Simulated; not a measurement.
# Nb3Ta3Si3, a composed functional: a self-consistent calculation at fixed positions

Program: an electronic-structure code (development build), plane waves with its own PAW datasets. The cell is a known structure type with other elements put in, at an estimated volume. It was generated, and needn't be a real material.

## Input

Lengths are in Å, energies in eV and positions fractional. Keys for the starting density, mixing and convergence are left out.

```yaml
crystal:
  lattice:
    - [6.643515, 0.0, 0.0]
    - [-3.321757, 5.753454, 0.0]
    - [0.0, 0.0, 3.678991]
  atoms:
    - { symbol: Nb, position: [0.589, 0.0, 0.5] }
    - { symbol: Nb, position: [0.411, 0.411, 0.5] }
    - { symbol: Nb, position: [0.0, 0.589, 0.5] }
    - { symbol: Ta, position: [0.242, 0.0, 0.0] }
    - { symbol: Ta, position: [0.758, 0.758, 0.0] }
    - { symbol: Ta, position: [0.0, 0.242, 0.0] }
    - { symbol: Si, position: [0.3333, 0.6667, 0.0] }
    - { symbol: Si, position: [0.6667, 0.3333, 0.0] }
    - { symbol: Si, position: [0.0, 0.0, 0.5] }
kpoints:
  mp_grid: { grid: [2, 2, 3], shift: [0, 0, 0] }
magnetization:
  spin_polarized: false
scf:
  occupations: { method: gaussian, width: 0.0183 }
hamiltonian:
  pseudopotentials: { kind: paw }
  xc:
    exchange: pbe
    correlation: pbe
    exx: [{ coeff: 0.324, omega: 0.518 }, { coeff: 0.083 }]
basis:
  ecutwfc: 420
```

## Result

The hybrid ran on the mesh above. Its free energy and density were then corrected to a 3×3×5 mesh, by adding the change that a PBE run showed between the two meshes.

- Free energy: -45374.6477 eV per cell, -5041.6275 eV per atom (its zero depends on the PAW datasets)
- Valence electrons: 90
- k-points at the start of the run: 6
- Spin: not polarised

Electrons near each atom are the smooth valence density's integral over a sphere (radii in Å: Nb 1.40, Ta 1.40, Si 1.40). The spheres may overlap, only waves up to 11 Å⁻¹ are summed, and the values aren't ionic charges.

| Atom | Electrons |
|---|---|
| Nb 1 | 11.38 |
| Nb 2 | 11.38 |
| Nb 3 | 11.38 |
| Ta 4 | 11.62 |
| Ta 5 | 11.62 |
| Ta 6 | 11.62 |
| Si 7 | 3.93 |
| Si 8 | 3.93 |
| Si 9 | 4.56 |

Long-wave Fourier components of the smooth valence density, as its integral over the cell times exp(-iG·r), in electrons:

| h k l | d, Å | Re | Im |
|---|---|---|---|
| 0 1 0 | 5.753 | 4.30 | 0.00 |
| 1 0 0 | 5.753 | 4.30 | 0.00 |
| 1 -1 0 | 5.753 | 4.28 | 0.00 |
| 0 0 1 | 3.679 | 1.47 | 0.00 |
| 1 1 0 | 3.322 | -11.7 | 0.83 |
| 1 -2 0 | 3.322 | -11.7 | 0.82 |
| 2 -1 0 | 3.322 | -11.7 | -0.82 |
| 0 1 1 | 3.099 | 10.0 | 0.00 |
| 0 1 -1 | 3.099 | 10.0 | 0.00 |
| 1 0 1 | 3.099 | 10.0 | 0.00 |
| 1 0 -1 | 3.099 | 10.0 | 0.00 |
| 1 -1 1 | 3.099 | 9.98 | 0.00 |
| 1 -1 -1 | 3.099 | 9.98 | 0.00 |
| 0 2 0 | 2.877 | 5.92 | 0.00 |

This state isn't known to be the ground state.
